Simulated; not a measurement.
# Co6MgP4, a composed functional +U: a self-consistent calculation at fixed positions

Program: an electronic-structure code (development build), plane waves with its own PAW datasets. The cell matches entry 1531398 of the Crystallography Open Database, at 1.026 times its volume per atom.

## Input

Lengths are in Å, energies in eV and positions fractional. Keys for the starting density, mixing and convergence are left out.

```yaml
crystal:
  lattice:
    - [3.332824, 5.772619, 0.0]
    - [-3.332824, 5.772619, 0.0]
    - [0.0, 0.0, 3.408971]
  atoms:
    - { symbol: Co, position: [0.5355, 0.929, 0.0] }
    - { symbol: Co, position: [0.929, 0.5355, 0.0] }
    - { symbol: Co, position: [0.5355, 0.5355, 0.0] }
    - { symbol: Co, position: [0.1996, 0.6008, 0.5] }
    - { symbol: Co, position: [0.6008, 0.1996, 0.5] }
    - { symbol: Co, position: [0.1996, 0.1996, 0.5] }
    - { symbol: Mg, position: [0.0, 0.0, 0.0] }
    - { symbol: P, position: [0.8151, 0.3698, 0.5] }
    - { symbol: P, position: [0.3698, 0.8151, 0.5] }
    - { symbol: P, position: [0.8151, 0.8151, 0.5] }
    - { symbol: P, position: [0.3333, 0.3334, 0.0] }
kpoints:
  mp_grid: { grid: [3, 3, 5], shift: [0.0, 0.0, 0.0] }
magnetization:
  spin_polarized: false
scf:
  occupations: { method: fermi_dirac }
  lower_state_search: "off"
hamiltonian:
  pseudopotentials: { kind: paw }
  xc: { exchange: { pbe: 0.39, rpbe: 0.61 }, correlation: pbesol }
  hubbard:
    projectors: all-electron-ortho-atomic
    sites: [{ species: P, l: p, u_eff: 3.54 }]
basis:
  ecutwfc: 420
```

## Result

- Free energy: -35768.2535 eV per cell, -3251.6594 eV per atom (its zero depends on the PAW datasets)
- Energy extrapolated to zero smearing: -35768.1253 eV per cell
- Valence electrons: 132
- k-points at the start of the run: 12
- Spin: not polarised

Electrons near each atom are the smooth valence density's integral over a sphere (radii in Å: Co 1.39, Mg 1.40, P 1.39). The spheres may overlap, only waves up to 11 Å⁻¹ are summed, and the values aren't ionic charges.

| Atom | Electrons |
|---|---|
| Co 1 | 17.13 |
| Co 2 | 17.13 |
| Co 3 | 17.13 |
| Co 4 | 17.26 |
| Co 5 | 17.26 |
| Co 6 | 17.26 |
| Mg 7 | 8.95 |
| P 8 | 5.12 |
| P 9 | 5.12 |
| P 10 | 5.12 |
| P 11 | 5.37 |

Eigenvalues of the Hubbard occupation matrices (for one spin):

- P 8 3p: 0.64 0.67 0.67
- P 9 3p: 0.64 0.67 0.67
- P 10 3p: 0.64 0.67 0.67
- P 11 3p: 0.65 0.65 0.66

Long-wave Fourier components of the smooth valence density, as its integral over the cell times exp(-iG·r), in electrons:

| h k l | d, Å | Re | Im |
|---|---|---|---|
| 0 1 0 | 5.773 | -11.8 | -5.83 |
| 1 0 0 | 5.773 | -11.8 | -5.83 |
| 1 1 0 | 5.773 | -11.8 | 5.83 |
| 0 0 1 | 3.409 | 2.85 | 0.00 |
| 1 -1 0 | 3.333 | -8.25 | 0.00 |
| 1 2 0 | 3.333 | -8.25 | 0.00 |
| 2 1 0 | 3.333 | -8.25 | 0.00 |
| 0 1 1 | 2.935 | -4.94 | 23.9 |
| 0 1 -1 | 2.935 | -4.94 | 23.9 |
| 1 0 1 | 2.935 | -4.94 | 23.9 |
| 1 0 -1 | 2.935 | -4.94 | 23.9 |
| 1 1 1 | 2.935 | -4.94 | -23.9 |
| 1 1 -1 | 2.935 | -4.94 | -23.9 |
| 0 2 0 | 2.886 | 17.6 | -22.1 |

This state isn't known to be the ground state.
